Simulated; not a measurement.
# B3N6NaSr4, r2SCAN: a self-consistent calculation at fixed positions

Program: an electronic-structure code (development build), plane waves with its own PAW datasets. The cell is a crystal's, with a point defect. It was generated, and needn't be a real material.

## Input

Lengths are in Å, energies in eV and positions fractional. Keys for the starting density, mixing and convergence are left out.

```yaml
crystal:
  lattice:
    - [-3.689482, 3.661661, 3.756976]
    - [3.680754, -3.656764, 3.743352]
    - [3.811467, 3.77875, -3.752079]
  atoms:
    - { symbol: B, position: [0.006147, 0.516975, 0.496064] }
    - { symbol: B, position: [0.502511, 0.010521, 0.494817] }
    - { symbol: "N", position: [0.47536, 0.504374, 0.989056] }
    - { symbol: "N", position: [0.998218, 0.293484, 0.316725] }
    - { symbol: "N", position: [0.342414, 0.036344, 0.35239] }
    - { symbol: "N", position: [0.98131, 0.660249, 0.651769] }
    - { symbol: "N", position: [0.674841, 0.994177, 0.668366] }
    - { symbol: "N", position: [0.286215, 0.284806, 0.966984] }
    - { symbol: B, position: [0.664232, 0.694788, 0.002177] }
    - { symbol: Na, position: [0.026029, 0.01994, 0.031339] }
    - { symbol: Sr, position: [0.486269, 0.495416, 0.490227] }
    - { symbol: Sr, position: [0.505425, 0.983199, 0.989367] }
    - { symbol: Sr, position: [0.987302, 0.983357, 0.488201] }
    - { symbol: Sr, position: [0.012561, 0.497028, 0.986246] }
kpoints:
  mp_grid: { grid: [4, 4, 4], shift: [0.5, 0.5, 0.5] }
magnetization:
  spin_polarized: false
scf:
  occupations: { method: fermi_dirac, width: 0.0143 }
  lower_state_search: "off"
hamiltonian:
  pseudopotentials: { kind: paw }
  xc: r2scan
basis:
  ecutwfc: 500
```

## Result

- Free energy: -18497.8462 eV per cell, -1321.2747 eV per atom (its zero depends on the PAW datasets)
- Energy extrapolated to zero smearing: -18497.8462 eV per cell
- Valence electrons: 88
- k-points at the start of the run: 32
- Spin: not polarised

Electrons near each atom are the smooth valence density's integral over a sphere (radii in Å: B 1.15, N 1.02, Na 1.40, Sr 1.40). The spheres may overlap, only waves up to 11 Å⁻¹ are summed, and the values aren't ionic charges.

| Atom | Electrons |
|---|---|
| B 1 | 4.45 |
| B 2 | 4.87 |
| N 3 | 5.14 |
| N 4 | 4.96 |
| N 5 | 5.29 |
| N 6 | 5.27 |
| N 7 | 5.11 |
| N 8 | 4.97 |
| B 9 | 3.54 |
| Na 10 | 8.69 |
| Sr 11 | 8.11 |
| Sr 12 | 8.14 |
| Sr 13 | 8.14 |
| Sr 14 | 8.06 |

Long-wave Fourier components of the smooth valence density, as its integral over the cell times exp(-iG·r), in electrons:

| h k l | d, Å | Re | Im |
|---|---|---|---|
| 0 0 1 | 5.366 | 4.97 | -0.47 |
| 1 0 -1 | 5.306 | 5.53 | -2.15 |
| 0 1 0 | 5.293 | 7.30 | -3.21 |
| 1 0 0 | 5.285 | 5.91 | -3.83 |
| 0 1 -1 | 5.277 | 6.20 | -0.07 |
| 1 -1 0 | 5.193 | 8.13 | 2.81 |
| 1 1 -1 | 3.750 | 3.10 | 0.03 |
| 1 -1 -1 | 3.745 | 0.01 | 5.91 |
| 1 -1 1 | 3.719 | 0.18 | 0.47 |
| 1 0 -2 | 3.090 | -8.19 | -0.25 |
| 0 1 1 | 3.087 | -6.45 | -4.80 |
| 1 0 1 | 3.078 | -4.96 | -5.58 |
| 0 1 -2 | 3.078 | -7.42 | 1.88 |
| 1 1 -2 | 3.075 | -3.19 | 4.09 |

This state isn't known to be the ground state.
